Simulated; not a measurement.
# LaO3Mn, r2SCAN: a self-consistent calculation at fixed positions

Program: an electronic-structure code (development build), plane waves with its own PAW datasets. The cell matches entry 1542145 of the Crystallography Open Database, at 1.028 times its volume per atom.

## Input

Lengths are in Å, energies in eV and positions fractional. Keys for the starting density, mixing and convergence are left out.

```yaml
crystal:
  lattice:
    - [3.915395, 0.0, 0.0]
    - [0.0, 3.915395, 0.0]
    - [0.0, 0.0, 3.915395]
  atoms:
    - { symbol: La, position: [0.0, 0.0, 0.0] }
    - { symbol: O, position: [0.5, 0.5, 0.0] }
    - { symbol: O, position: [0.0, 0.5, 0.5] }
    - { symbol: O, position: [0.5, 0.0, 0.5] }
    - { symbol: Mn, position: [0.5, 0.5, 0.5] }
kpoints:
  mp_grid: { grid: [5, 5, 5], shift: [0.0, 0.0, 0.0] }
magnetization:
  spin_polarized: false
scf:
  occupations: { method: fermi_dirac }
  lower_state_search: "off"
hamiltonian:
  pseudopotentials: { kind: paw }
  xc: r2scan
basis:
  ecutwfc: 500
```

## Result

- Free energy: -11879.5079 eV per cell, -2375.9016 eV per atom (its zero depends on the PAW datasets)
- Energy extrapolated to zero smearing: -11879.3972 eV per cell
- Valence electrons: 44
- k-points at the start of the run: 10
- Spin: not polarised

Electrons near each atom are the smooth valence density's integral over a sphere (radii in Å: La 1.40, O 0.95, Mn 1.40). The spheres may overlap, only waves up to 11 Å⁻¹ are summed, and the values aren't ionic charges.

| Atom | Electrons |
|---|---|
| La 1 | 8.04 |
| O 2 | 5.72 |
| O 3 | 5.72 |
| O 4 | 5.72 |
| Mn 5 | 15.48 |

Long-wave Fourier components of the smooth valence density, as its integral over the cell times exp(-iG·r), in electrons:

| h k l | d, Å | Re | Im |
|---|---|---|---|
| 0 0 1 | 3.915 | -11.2 | 0.00 |
| 0 1 0 | 3.915 | -11.2 | 0.00 |
| 1 0 0 | 3.915 | -11.2 | 0.00 |
| 0 1 1 | 2.769 | 8.93 | 0.00 |
| 0 1 -1 | 2.769 | 8.93 | 0.00 |
| 1 0 1 | 2.769 | 8.93 | 0.00 |
| 1 0 -1 | 2.769 | 8.93 | 0.00 |
| 1 1 0 | 2.769 | 8.93 | 0.00 |
| 1 -1 0 | 2.769 | 8.93 | 0.00 |
| 1 1 1 | 2.261 | 4.38 | 0.00 |
| 1 1 -1 | 2.261 | 4.38 | 0.00 |
| 1 -1 1 | 2.261 | 4.38 | 0.00 |
| 1 -1 -1 | 2.261 | 4.38 | 0.00 |
| 0 0 2 | 1.958 | 17.3 | 0.00 |

This state isn't known to be the ground state.
